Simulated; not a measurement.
# Y2Cl6, a composed functional: a self-consistent calculation at fixed positions

Program: an electronic-structure code (development build), plane waves with its own PAW datasets. The cell is a known structure type with other elements put in, at an estimated volume, with no exact symmetry. It was generated, and needn't be a real material.

## Input

Lengths are in Å, energies in eV and positions fractional. Keys for the starting density, mixing and convergence are left out.

```yaml
crystal:
  lattice:
    - [6.6653297, -0.03320974, 0.0424868]
    - [-3.36142486, 5.873221, 0.0430365]
    - [-3.30554685, 2.03293408, 5.89321264]
  atoms:
    - { symbol: "Y", position: [0.984534, 0.982444, 0.008097] }
    - { symbol: "Y", position: [0.508787, 0.50671, 0.500227] }
    - { symbol: Cl, position: [0.149038, 0.65063, 0.265145] }
    - { symbol: Cl, position: [0.381746, 0.277708, 0.257695] }
    - { symbol: Cl, position: [0.745685, 0.847687, 0.272609] }
    - { symbol: Cl, position: [0.853111, 0.332826, 0.771325] }
    - { symbol: Cl, position: [0.654943, 0.729562, 0.76595] }
    - { symbol: Cl, position: [0.256333, 0.146648, 0.738579] }
kpoints:
  mp_grid: { grid: [3, 3, 3], shift: [0.0, 0.0, 0.0] }
magnetization:
  spin_polarized: false
scf:
  occupations: { method: fermi_dirac }
  lower_state_search: "off"
hamiltonian:
  pseudopotentials: { kind: paw }
  xc:
    exchange: { pbe: { weight: 1.0, kappa: 0.854, mu: 0.2291 } }
    correlation: { pbe: { weight: 1.0, beta: 0.0444 } }
basis:
  ecutwfc: 420
```

## Result

- Free energy: -14254.7099 eV per cell, -1781.8387 eV per atom (its zero depends on the PAW datasets)
- Energy extrapolated to zero smearing: -14254.7099 eV per cell
- Valence electrons: 64
- k-points at the start of the run: 14
- Spin: not polarised

Electrons near each atom are the smooth valence density's integral over a sphere (radii in Å: Y 1.40, Cl 1.28). The spheres may overlap, only waves up to 11 Å⁻¹ are summed, and the values aren't ionic charges.

| Atom | Electrons |
|---|---|
| Y 1 | 8.94 |
| Y 2 | 9.15 |
| Cl 3 | 6.33 |
| Cl 4 | 6.30 |
| Cl 5 | 6.38 |
| Cl 6 | 6.32 |
| Cl 7 | 6.33 |
| Cl 8 | 6.31 |

Long-wave Fourier components of the smooth valence density, as its integral over the cell times exp(-iG·r), in electrons:

| h k l | d, Å | Re | Im |
|---|---|---|---|
| 0 0 1 | 5.892 | -0.79 | -0.40 |
| 1 -1 -1 | 5.526 | -1.14 | 0.23 |
| 0 1 0 | 5.522 | -1.27 | 1.02 |
| 1 0 0 | 5.519 | -1.07 | 2.03 |
| 0 1 1 | 4.931 | 21.8 | 0.54 |
| 1 -1 0 | 4.860 | 22.3 | -0.65 |
| 1 0 -1 | 4.782 | 21.1 | 1.01 |
| 1 0 1 | 3.545 | 7.57 | 1.72 |
| 1 -1 -2 | 3.518 | 8.13 | 1.25 |
| 0 1 -1 | 3.490 | 5.84 | -0.46 |
| 1 -2 -1 | 3.383 | -1.36 | -0.35 |
| 1 1 0 | 3.354 | 2.50 | 1.46 |
| 2 -1 -1 | 3.332 | 2.00 | -0.23 |
| 0 1 2 | 3.056 | -0.60 | -0.30 |

This state isn't known to be the ground state.
